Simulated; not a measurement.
# Fe6Ge6Zr, a composed functional: a self-consistent calculation at fixed positions

Program: an electronic-structure code (development build), plane waves with its own PAW datasets. The cell is a known structure type with other elements put in, then strained and with its atoms displaced. It was generated, and needn't be a real material.

## Input

Lengths are in Å, energies in eV and positions fractional. Keys for the starting density, mixing and convergence are left out.

```yaml
crystal:
  lattice:
    - [2.582537, 4.34666, 0.059189]
    - [-2.535693, 4.319614, -0.038738]
    - [0.154337, 0.018609, 8.196008]
  atoms:
    - { symbol: Fe, position: [0.506801, 0.496916, 0.253327] }
    - { symbol: Fe, position: [0.493649, 0.009476, 0.250977] }
    - { symbol: Fe, position: [0.99138, 0.505449, 0.252292] }
    - { symbol: Fe, position: [0.981673, 0.513152, 0.752653] }
    - { symbol: Fe, position: [0.504114, 0.014569, 0.752387] }
    - { symbol: Fe, position: [0.496176, 0.505197, 0.746279] }
    - { symbol: Ge, position: [0.332808, 0.330256, 0.498147] }
    - { symbol: Ge, position: [0.661837, 0.664218, 0.502813] }
    - { symbol: Zr, position: [0.000287, 0.992885, 0.499207] }
    - { symbol: Ge, position: [0.990077, 0.003421, 0.165512] }
    - { symbol: Ge, position: [0.000806, 0.005882, 0.833989] }
    - { symbol: Ge, position: [0.322591, 0.342894, 0.000545] }
    - { symbol: Ge, position: [0.6743, 0.672398, 0.997893] }
kpoints:
  mp_grid: { grid: [4, 4, 3], shift: [0.5, 0.0, 0.0] }
magnetization:
  spin_polarized: false
scf:
  occupations: { method: fermi_dirac }
  lower_state_search: "off"
hamiltonian:
  pseudopotentials: { kind: paw }
  xc: { exchange: rpw86, correlation: pbe }
basis:
  ecutwfc: 420
```

## Result

- Free energy: -57216.1328 eV per cell, -4401.2410 eV per atom (its zero depends on the PAW datasets)
- Energy extrapolated to zero smearing: -57215.7551 eV per cell
- Valence electrons: 192
- k-points at the start of the run: 24
- Spin: not polarised

Electrons near each atom are the smooth valence density's integral over a sphere (radii in Å: Fe 1.40, Ge 1.40, Zr 1.40). The spheres may overlap, only waves up to 11 Å⁻¹ are summed, and the values aren't ionic charges.

| Atom | Electrons |
|---|---|
| Fe 1 | 16.07 |
| Fe 2 | 16.07 |
| Fe 3 | 16.09 |
| Fe 4 | 16.11 |
| Fe 5 | 16.09 |
| Fe 6 | 16.09 |
| Ge 7 | 13.30 |
| Ge 8 | 13.31 |
| Zr 9 | 10.01 |
| Ge 10 | 13.10 |
| Ge 11 | 13.10 |
| Ge 12 | 13.16 |
| Ge 13 | 13.17 |

Long-wave Fourier components of the smooth valence density, as its integral over the cell times exp(-iG·r), in electrons:

| h k l | d, Å | Re | Im |
|---|---|---|---|
| 0 0 1 | 8.191 | 2.05 | 0.17 |
| 1 0 0 | 4.426 | -18.0 | 2.71 |
| 0 1 0 | 4.385 | -19.0 | -0.21 |
| 1 1 0 | 4.333 | -19.3 | 1.14 |
| 0 0 2 | 4.096 | -37.7 | 1.46 |
| 1 0 1 | 3.952 | 4.74 | 0.28 |
| 0 1 -1 | 3.916 | 5.09 | 0.15 |
| 1 0 -1 | 3.838 | 5.94 | 0.61 |
| 1 1 1 | 3.837 | 1.65 | 0.49 |
| 1 1 -1 | 3.823 | 1.81 | 0.52 |
| 0 1 1 | 3.818 | 2.77 | -0.05 |
| 1 0 2 | 3.060 | 1.64 | -2.26 |
| 0 1 -2 | 3.039 | -0.41 | 1.26 |
| 1 1 2 | 2.983 | -0.14 | -1.57 |

This state isn't known to be the ground state.
